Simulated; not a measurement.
# Na3F18P3, a composed functional: a self-consistent calculation at fixed positions

Program: an electronic-structure code (development build), plane waves with its own PAW datasets. The cell is a slab in vacuum. It was generated, and needn't be a real material.

## Input

Lengths are in Å, energies in eV and positions fractional. Keys for the starting density, mixing and convergence are left out.

```yaml
crystal:
  lattice:
    - [5.18568, 0.0, 0.0]
    - [-2.603358, -4.811346, 0.0]
    - [0.0, 0.0, 25.061316]
  atoms:
    - { symbol: Na, position: [0.573223, 0.486633, 0.023596] }
    - { symbol: Na, position: [0.920035, 0.089578, 0.198629] }
    - { symbol: Na, position: [0.235412, 0.731936, 0.385229] }
    - { symbol: F, position: [0.093086, 0.886325, 0.153746] }
    - { symbol: F, position: [0.451053, 0.547201, 0.326559] }
    - { symbol: F, position: [0.790951, 0.225641, 0.503026] }
    - { symbol: F, position: [0.31666, 0.013168, 0.074061] }
    - { symbol: F, position: [0.724769, 0.709616, 0.253696] }
    - { symbol: F, position: [0.100406, 0.350511, 0.435178] }
    - { symbol: F, position: [0.36796, 0.649678, 0.077242] }
    - { symbol: F, position: [0.71464, 0.303433, 0.255148] }
    - { symbol: F, position: [0.051177, 0.92469, 0.427105] }
    - { symbol: F, position: [0.106351, 0.490722, 0.15361] }
    - { symbol: F, position: [0.42106, 0.13173, 0.331314] }
    - { symbol: F, position: [0.827498, 0.780477, 0.507116] }
    - { symbol: F, position: [0.521451, 0.910349, 0.150229] }
    - { symbol: F, position: [0.858727, 0.562503, 0.322516] }
    - { symbol: F, position: [0.193653, 0.219598, 0.494929] }
    - { symbol: F, position: [0.971438, 0.640952, 0.076764] }
    - { symbol: F, position: [0.30908, 0.275081, 0.247174] }
    - { symbol: F, position: [0.636291, 0.946527, 0.425438] }
    - { symbol: P, position: [0.235859, 0.795494, 0.112948] }
    - { symbol: P, position: [0.585399, 0.444541, 0.290424] }
    - { symbol: P, position: [0.952279, 0.092723, 0.470383] }
kpoints:
  mp_grid: { grid: [4, 4, 1], shift: [0.0, 0.0, 0.0] }
magnetization:
  spin_polarized: false
scf:
  occupations: { method: gaussian, width: 0.0138 }
  lower_state_search: "off"
hamiltonian:
  pseudopotentials: { kind: paw }
  xc: { exchange: { b88: 0.74, slater: 0.26 }, correlation: pbe }
basis:
  ecutwfc: 420
```

## Result

- Free energy: -21139.4398 eV per cell, -880.8100 eV per atom (its zero depends on the PAW datasets)
- Energy extrapolated to zero smearing: -21139.4378 eV per cell
- Valence electrons: 168
- k-points at the start of the run: 10
- Spin: not polarised

Electrons near each atom are the smooth valence density's integral over a sphere (radii in Å: Na 1.40, F 0.96, P 1.39). The spheres may overlap, only waves up to 11 Å⁻¹ are summed, and the values aren't ionic charges.

| Atom | Electrons |
|---|---|
| Na 1 | 8.22 |
| Na 2 | 8.53 |
| Na 3 | 8.55 |
| F 4 | 6.95 |
| F 5 | 7.00 |
| F 6 | 6.83 |
| F 7 | 7.00 |
| F 8 | 6.89 |
| F 9 | 6.96 |
| F 10 | 6.92 |
| F 11 | 6.94 |
| F 12 | 6.82 |
| F 13 | 6.76 |
| F 14 | 6.73 |
| F 15 | 6.69 |
| F 16 | 6.85 |
| F 17 | 6.97 |
| F 18 | 7.19 |
| F 19 | 6.96 |
| F 20 | 6.82 |
| F 21 | 6.71 |
| P 22 | 13.29 |
| P 23 | 12.90 |
| P 24 | 12.74 |

Long-wave Fourier components of the smooth valence density, as its integral over the cell times exp(-iG·r), in electrons:

| h k l | d, Å | Re | Im |
|---|---|---|---|
| 0 0 1 | 25.061 | -16.9 | -99.6 |
| 0 0 2 | 12.531 | 9.43 | -3.06 |
| 0 0 3 | 8.354 | -18.7 | -30.3 |
| 0 0 4 | 6.265 | 8.63 | -3.52 |
| 0 0 5 | 5.012 | -21.1 | -16.7 |
| 0 1 0 | 4.811 | -0.10 | 6.88 |
| 0 1 1 | 4.725 | -6.74 | 18.5 |
| 0 1 -1 | 4.725 | -17.2 | 12.9 |
| 1 -1 0 | 4.569 | 6.55 | -5.72 |
| 1 0 0 | 4.561 | 5.90 | -5.60 |
| 1 -1 1 | 4.495 | -16.9 | -12.0 |
| 1 -1 -1 | 4.495 | -3.38 | -12.0 |
| 0 1 2 | 4.492 | 16.4 | 0.57 |
| 0 1 -2 | 4.492 | -1.49 | 11.1 |

This state isn't known to be the ground state.
